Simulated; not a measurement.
# SmPd3, PBE: a self-consistent calculation at fixed positions

Program: an electronic-structure code (development build), plane waves with its own PAW datasets. The cell is a crystal's, with a point defect. It was generated, and needn't be a real material.

## Input

Lengths are in Å, energies in eV and positions fractional. Keys for the starting density, mixing and convergence are left out.

```yaml
crystal:
  lattice:
    - [4.20942, -0.100709, -0.076703]
    - [-0.100709, 4.178767, 0.029997]
    - [-0.076703, 0.029997, 4.220849]
  atoms:
    - { symbol: Sm, position: [0.989869, 0.010334, 0.98934] }
    - { symbol: Pd, position: [0.030267, 0.500309, 0.488265] }
    - { symbol: Pd, position: [0.465873, 0.98607, 0.512794] }
    - { symbol: Pd, position: [0.521335, 0.502277, 0.98257] }
kpoints:
  mp_grid: { grid: [4, 4, 4], shift: [0.0, 0.0, 0.0] }
magnetization:
  spin_polarized: false
scf:
  occupations: { method: fermi_dirac }
  lower_state_search: "off"
hamiltonian:
  pseudopotentials: { kind: paw }
  xc: pbe
basis:
  ecutwfc: 420
```

## Result

- Free energy: -29161.3733 eV per cell, -7290.3433 eV per atom (its zero depends on the PAW datasets)
- Energy extrapolated to zero smearing: -29160.9526 eV per cell
- Valence electrons: 70
- k-points at the start of the run: 36
- Spin: not polarised

Electrons near each atom are the smooth valence density's integral over a sphere (radii in Å: Sm 1.40, Pd 1.40). The spheres may overlap, only waves up to 11 Å⁻¹ are summed, and the values aren't ionic charges.

| Atom | Electrons |
|---|---|
| Sm 1 | 13.81 |
| Pd 2 | 17.26 |
| Pd 3 | 17.26 |
| Pd 4 | 17.25 |

Long-wave Fourier components of the smooth valence density, as its integral over the cell times exp(-iG·r), in electrons:

| h k l | d, Å | Re | Im |
|---|---|---|---|
| 0 0 1 | 4.218 | -3.07 | 2.42 |
| 1 0 0 | 4.204 | -2.87 | -3.11 |
| 0 1 0 | 4.175 | -3.13 | 0.74 |
| 1 -1 0 | 3.035 | -2.87 | 0.41 |
| 1 0 -1 | 3.033 | -2.77 | 9.30 |
| 0 1 1 | 2.987 | -2.98 | -0.32 |
| 0 1 -1 | 2.948 | -2.85 | -2.50 |
| 1 0 1 | 2.926 | -3.09 | 4.24 |
| 1 1 0 | 2.894 | -2.39 | -2.91 |
| 1 -1 -1 | 2.506 | 35.8 | -2.32 |
| 1 -1 1 | 2.424 | 35.0 | 0.57 |
| 1 1 -1 | 2.404 | 33.6 | -1.81 |
| 1 1 1 | 2.369 | 34.0 | 1.01 |
| 0 0 2 | 2.109 | 29.1 | 2.37 |

This state isn't known to be the ground state.
